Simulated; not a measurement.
# Cr4O6, r2SCAN: a self-consistent calculation at fixed positions

Program: an electronic-structure code (development build), plane waves with its own PAW datasets. The cell is strained, with displaced atoms. It was generated, and needn't be a real material.

## Input

Lengths are in Å, energies in eV and positions fractional. Keys for the starting density, mixing and convergence are left out.

```yaml
crystal:
  lattice:
    - [5.54157387, 0.16554432, 0.01464187]
    - [3.31411798, 4.44243144, 0.04753053]
    - [3.23910994, 1.71607165, 4.27199252]
  atoms:
    - { symbol: Cr, position: [0.10689055, 0.10268716, 0.07847599] }
    - { symbol: Cr, position: [0.40245663, 0.41542632, 0.3857039] }
    - { symbol: Cr, position: [0.8996262, 0.8994025, 0.89024449] }
    - { symbol: Cr, position: [0.58657953, 0.60280649, 0.61623928] }
    - { symbol: O, position: [0.72166743, 0.78893018, 0.24489203] }
    - { symbol: O, position: [0.23232539, 0.69165767, 0.79750389] }
    - { symbol: O, position: [0.8061528, 0.26484627, 0.67931251] }
    - { symbol: O, position: [0.30296195, 0.18638247, 0.76694727] }
    - { symbol: O, position: [0.74161635, 0.28583004, 0.2301295] }
    - { symbol: O, position: [0.22251761, 0.74355952, 0.30326726] }
kpoints:
  mp_grid: { grid: [5, 5, 4], shift: [0.0, 0.5, 0.0] }
magnetization:
  spin_polarized: false
scf:
  occupations: { method: fermi_dirac }
  lower_state_search: "off"
hamiltonian:
  pseudopotentials: { kind: paw }
  xc: r2scan
basis:
  ecutwfc: 500
```

## Result

- Free energy: -16915.5495 eV per cell, -1691.5549 eV per atom (its zero depends on the PAW datasets)
- Energy extrapolated to zero smearing: -16915.4372 eV per cell
- Valence electrons: 92
- k-points at the start of the run: 51
- Spin: not polarised

Electrons near each atom are the smooth valence density's integral over a sphere (radii in Å: Cr 1.40, O 0.95). The spheres may overlap, only waves up to 11 Å⁻¹ are summed, and the values aren't ionic charges.

| Atom | Electrons |
|---|---|
| Cr 1 | 18.67 |
| Cr 2 | 18.97 |
| Cr 3 | 18.54 |
| Cr 4 | 18.33 |
| O 5 | 6.20 |
| O 6 | 6.73 |
| O 7 | 6.56 |
| O 8 | 6.51 |
| O 9 | 6.63 |
| O 10 | 6.82 |

Long-wave Fourier components of the smooth valence density, as its integral over the cell times exp(-iG·r), in electrons:

| h k l | d, Å | Re | Im |
|---|---|---|---|
| 1 1 1 | 4.773 | -1.62 | -0.73 |
| 0 0 1 | 4.249 | 0.72 | 1.42 |
| 1 0 0 | 4.078 | -0.54 | -0.95 |
| 0 1 0 | 4.045 | -1.05 | 0.99 |
| 1 1 0 | 3.768 | 23.0 | -0.04 |
| 0 1 1 | 3.670 | 21.5 | 1.13 |
| 1 0 1 | 3.631 | 21.5 | -0.11 |
| 1 1 2 | 2.794 | -36.7 | -2.20 |
| 2 1 1 | 2.734 | -36.0 | 2.63 |
| 1 2 1 | 2.730 | -35.2 | -1.83 |
| 1 0 -1 | 2.538 | 24.2 | -3.27 |
| 0 1 -1 | 2.510 | 25.7 | -1.74 |
| 1 -1 0 | 2.411 | 23.8 | 0.62 |
| 2 2 1 | 2.402 | -1.62 | -2.52 |

This state isn't known to be the ground state.
